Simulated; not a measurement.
# LiSe, PBE: a self-consistent calculation at fixed positions

Program: an electronic-structure code (development build), plane waves with its own PAW datasets. The cell is a known structure type with other elements put in, at an estimated volume. It was generated, and needn't be a real material.

## Input

Lengths are in Å, energies in eV and positions fractional. Keys for the starting density, mixing and convergence are left out.

```yaml
crystal:
  lattice:
    - [0.0, 2.626403, 2.626403]
    - [2.626403, 0.0, 2.626403]
    - [2.626403, 2.626403, 0.0]
  atoms:
    - { symbol: Li, position: [0.0, 0.0, 0.0] }
    - { symbol: Se, position: [0.5, 0.5, 0.5] }
kpoints:
  mp_grid: { grid: [6, 6, 6], shift: [0.0, 0.0, 0.0] }
magnetization:
  spin_polarized: false
scf:
  occupations: { method: fermi_dirac, width: 0.0233 }
  lower_state_search: "off"
hamiltonian:
  pseudopotentials: { kind: paw }
  xc: pbe
basis:
  ecutwfc: 420
```

## Result

- Free energy: -5674.9698 eV per cell, -2837.4849 eV per atom (its zero depends on the PAW datasets)
- Energy extrapolated to zero smearing: -5674.9668 eV per cell
- Valence electrons: 19
- k-points at the start of the run: 16
- Spin: not polarised

Electrons near each atom are the smooth valence density's integral over a sphere (radii in Å: Li 1.40, Se 1.40). The spheres may overlap, only waves up to 11 Å⁻¹ are summed, and the values aren't ionic charges.

| Atom | Electrons |
|---|---|
| Li 1 | 2.88 |
| Se 2 | 14.91 |

Long-wave Fourier components of the smooth valence density, as its integral over the cell times exp(-iG·r), in electrons:

| h k l | d, Å | Re | Im |
|---|---|---|---|
| 0 0 1 | 3.033 | -9.08 | 0.00 |
| 0 1 0 | 3.033 | -9.08 | 0.00 |
| 1 0 0 | 3.033 | -9.08 | 0.00 |
| 1 1 1 | 3.033 | -9.08 | 0.00 |
| 0 1 1 | 2.626 | 11.6 | 0.00 |
| 1 0 1 | 2.626 | 11.6 | 0.00 |
| 1 1 0 | 2.626 | 11.6 | 0.00 |
| 0 1 -1 | 1.857 | 8.62 | 0.00 |
| 1 0 -1 | 1.857 | 8.62 | 0.00 |
| 1 1 2 | 1.857 | 8.62 | 0.00 |
| 1 2 1 | 1.857 | 8.62 | 0.00 |
| 1 -1 0 | 1.857 | 8.62 | 0.00 |
| 2 1 1 | 1.857 | 8.62 | 0.00 |
| 0 1 2 | 1.584 | -4.73 | 0.00 |

This state isn't known to be the ground state.
